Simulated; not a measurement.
# CoN, PBEsol: a self-consistent calculation at fixed positions

Program: an electronic-structure code (development build), plane waves with its own PAW datasets. The cell is a known structure type with other elements put in, at an estimated volume. It was generated, and needn't be a real material.

## Input

Lengths are in Å, energies in eV and positions fractional. Keys for the starting density, mixing and convergence are left out.

```yaml
crystal:
  lattice:
    - [0.0, 2.05887374, 2.05887374]
    - [2.05887374, 0.0, 2.05887374]
    - [2.05887374, 2.05887374, 0.0]
  atoms:
    - { symbol: Co, position: [0.0, 0.0, 0.0], spin: 4.0 }
    - { symbol: "N", position: [0.5, 0.5, 0.5] }
kpoints:
  mp_grid: { grid: [7, 7, 7], shift: [0.0, 0.0, 0.0] }
magnetization:
  spin_polarized: true
scf:
  occupations: { method: fermi_dirac }
hamiltonian:
  pseudopotentials: { kind: paw }
  xc: pbesol
basis:
  ecutwfc: 420
```

## Result

- Free energy: -5470.6097 eV per cell, -2735.3048 eV per atom (its zero depends on the PAW datasets)
- Energy extrapolated to zero smearing: -5470.5641 eV per cell
- Valence electrons: 22
- k-points at the start of the run: 20
- Spin: collinear
- Total spin moment of the cell: about 0.9 μB

Electrons near each atom are the smooth valence density's integral over a sphere (radii in Å: Co 1.39, N 1.02). The spheres may overlap, only waves up to 11 Å⁻¹ are summed, and the values aren't ionic charges. The spin moments are the program's own, from other spheres that don't overlap.

| Atom | Electrons | Spin moment, μB |
|---|---|---|
| Co 1 | 17.15 | 0.76 |
| N 2 | 4.84 | 0.08 |

Long-wave Fourier components of the smooth valence density, as its integral over the cell times exp(-iG·r), in electrons:

| h k l | d, Å | Re | Im |
|---|---|---|---|
| 0 0 1 | 2.377 | 8.30 | 0.00 |
| 0 1 0 | 2.377 | 8.30 | 0.00 |
| 1 0 0 | 2.377 | 8.30 | 0.00 |
| 1 1 1 | 2.377 | 8.30 | 0.00 |
| 0 1 1 | 2.059 | 11.9 | 0.00 |
| 1 0 1 | 2.059 | 11.9 | 0.00 |
| 1 1 0 | 2.059 | 11.9 | 0.00 |
| 0 1 -1 | 1.456 | 7.73 | 0.00 |
| 1 0 -1 | 1.456 | 7.73 | 0.00 |
| 1 1 2 | 1.456 | 7.73 | 0.00 |
| 1 2 1 | 1.456 | 7.73 | 0.00 |
| 1 -1 0 | 1.456 | 7.73 | 0.00 |
| 2 1 1 | 1.456 | 7.73 | 0.00 |
| 0 1 2 | 1.242 | 4.85 | 0.00 |

This state isn't known to be the ground state.
